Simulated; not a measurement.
# Li2Mn4O8, a composed functional: a self-consistent calculation at fixed positions

Program: an electronic-structure code (development build), plane waves with its own PAW datasets. The cell matches entry 4001896 of the Crystallography Open Database, at 0.970 times its volume per atom.

## Input

Lengths are in Å, energies in eV and positions fractional. Keys for the starting density, mixing and convergence are left out.

```yaml
crystal:
  lattice:
    - [0.0, 4.08251645, 4.08251645]
    - [4.08251645, 0.0, 4.08251645]
    - [4.08251645, 4.08251645, 0.0]
  atoms:
    - { symbol: Li, position: [0.125, 0.125, 0.125] }
    - { symbol: Li, position: [0.875, 0.875, 0.875] }
    - { symbol: Mn, position: [0.5, 0.5, 0.5] }
    - { symbol: Mn, position: [0.0, 0.5, 0.5] }
    - { symbol: Mn, position: [0.5, 0.5, 0.0] }
    - { symbol: Mn, position: [0.5, 0.0, 0.5] }
    - { symbol: O, position: [0.2632, 0.2632, 0.2632] }
    - { symbol: O, position: [0.2896, 0.7368, 0.7368] }
    - { symbol: O, position: [0.2632, 0.2632, 0.7104] }
    - { symbol: O, position: [0.7368, 0.2896, 0.7368] }
    - { symbol: O, position: [0.7104, 0.2632, 0.2632] }
    - { symbol: O, position: [0.7368, 0.7368, 0.7368] }
    - { symbol: O, position: [0.2632, 0.7104, 0.2632] }
    - { symbol: O, position: [0.7368, 0.7368, 0.2896] }
kpoints:
  mp_grid: { grid: [4, 4, 4], shift: [0.0, 0.0, 0.0] }
magnetization:
  spin_polarized: false
scf:
  occupations: { method: gaussian, width: 0.0694 }
  lower_state_search: "off"
hamiltonian:
  pseudopotentials: { kind: paw }
  xc: { exchange: { pbe: 0.23, slater: 0.77 }, correlation: pbesol }
basis:
  ecutwfc: 420
```

## Result

- Free energy: -20183.9835 eV per cell, -1441.7131 eV per atom (its zero depends on the PAW datasets)
- Energy extrapolated to zero smearing: -20183.9356 eV per cell
- Valence electrons: 114
- k-points at the start of the run: 8
- Spin: not polarised

Electrons near each atom are the smooth valence density's integral over a sphere (radii in Å: Li 1.40, Mn 1.40, O 0.95). The spheres may overlap, only waves up to 11 Å⁻¹ are summed, and the values aren't ionic charges.

| Atom | Electrons |
|---|---|
| Li 1 | 3.61 |
| Li 2 | 3.61 |
| Mn 3 | 15.70 |
| Mn 4 | 15.70 |
| Mn 5 | 15.70 |
| Mn 6 | 15.70 |
| O 7 | 5.65 |
| O 8 | 5.65 |
| O 9 | 5.65 |
| O 10 | 5.65 |
| O 11 | 5.65 |
| O 12 | 5.65 |
| O 13 | 5.65 |
| O 14 | 5.65 |

Long-wave Fourier components of the smooth valence density, as its integral over the cell times exp(-iG·r), in electrons:

| h k l | d, Å | Re | Im |
|---|---|---|---|
| 0 0 1 | 4.714 | -27.0 | 0.00 |
| 0 1 0 | 4.714 | -27.0 | 0.00 |
| 1 0 0 | 4.714 | -27.0 | 0.00 |
| 1 1 1 | 4.714 | 27.0 | 0.00 |
| 0 1 -1 | 2.887 | 4.61 | 0.00 |
| 1 0 -1 | 2.887 | 4.61 | 0.00 |
| 1 1 2 | 2.887 | -4.61 | 0.00 |
| 1 2 1 | 2.887 | -4.61 | 0.00 |
| 1 -1 0 | 2.887 | 4.61 | 0.00 |
| 2 1 1 | 2.887 | -4.61 | 0.00 |
| 0 1 2 | 2.462 | -19.0 | 0.00 |
| 0 2 1 | 2.462 | -19.0 | 0.00 |
| 1 0 2 | 2.462 | -19.0 | 0.00 |
| 1 1 -1 | 2.462 | 19.0 | 0.00 |

This state isn't known to be the ground state.
